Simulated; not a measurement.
# GeAuBi, r2SCAN: a self-consistent calculation at fixed positions

Program: an electronic-structure code (development build), plane waves with its own PAW datasets. The cell is a known structure type with other elements put in, then strained and with its atoms displaced. It was generated, and needn't be a real material.

## Input

Lengths are in Å, energies in eV and positions fractional. Keys for the starting density, mixing and convergence are left out.

```yaml
crystal:
  lattice:
    - [-0.020395, 3.258196, 3.178921]
    - [3.267428, -0.058608, 3.217134]
    - [3.177737, 3.206718, 0.031083]
  atoms:
    - { symbol: Ge, position: [0.971371, 0.027646, 0.971732] }
    - { symbol: Au, position: [0.784758, 0.779193, 0.635318] }
    - { symbol: Bi, position: [0.573565, 0.565162, 0.458833] }
kpoints:
  mp_grid: { grid: [5, 5, 5], shift: [0.0, 0.5, 0.5] }
magnetization:
  spin_polarized: false
scf:
  occupations: { method: methfessel_paxton, width: 0.0184 }
  lower_state_search: "off"
hamiltonian:
  pseudopotentials: { kind: paw }
  xc: r2scan
basis:
  ecutwfc: 500
```

## Result

- Free energy: -29874.3843 eV per cell, -9958.1281 eV per atom (its zero depends on the PAW datasets)
- Energy extrapolated to zero smearing: -29874.3843 eV per cell
- Valence electrons: 48
- k-points at the start of the run: 63
- Spin: not polarised

Electrons near each atom are the smooth valence density's integral over a sphere (radii in Å: Ge 1.40, Au 1.40, Bi 1.40). The spheres may overlap, only waves up to 11 Å⁻¹ are summed, and the values aren't ionic charges.

| Atom | Electrons |
|---|---|
| Ge 1 | 12.93 |
| Au 2 | 18.32 |
| Bi 3 | 13.23 |

Long-wave Fourier components of the smooth valence density, as its integral over the cell times exp(-iG·r), in electrons:

| h k l | d, Å | Re | Im |
|---|---|---|---|
| 0 1 0 | 3.795 | 4.26 | 15.7 |
| 1 0 0 | 3.735 | 4.94 | 19.6 |
| 1 1 1 | 3.706 | 7.04 | -5.59 |
| 0 0 1 | 3.658 | -7.65 | 9.70 |
| 1 0 1 | 3.260 | 6.90 | -4.24 |
| 0 1 1 | 3.231 | 7.79 | -7.61 |
| 1 1 0 | 3.182 | 4.05 | -1.56 |
| 1 -1 0 | 2.335 | 22.3 | 2.22 |
| 1 2 1 | 2.292 | 19.6 | -3.37 |
| 0 1 -1 | 2.279 | 17.2 | -13.0 |
| 2 1 1 | 2.275 | 18.6 | -1.02 |
| 1 1 2 | 2.257 | 16.7 | 8.37 |
| 1 0 -1 | 2.243 | 16.9 | -10.4 |
| 1 -1 1 | 1.983 | -2.39 | 8.04 |

This state isn't known to be the ground state.
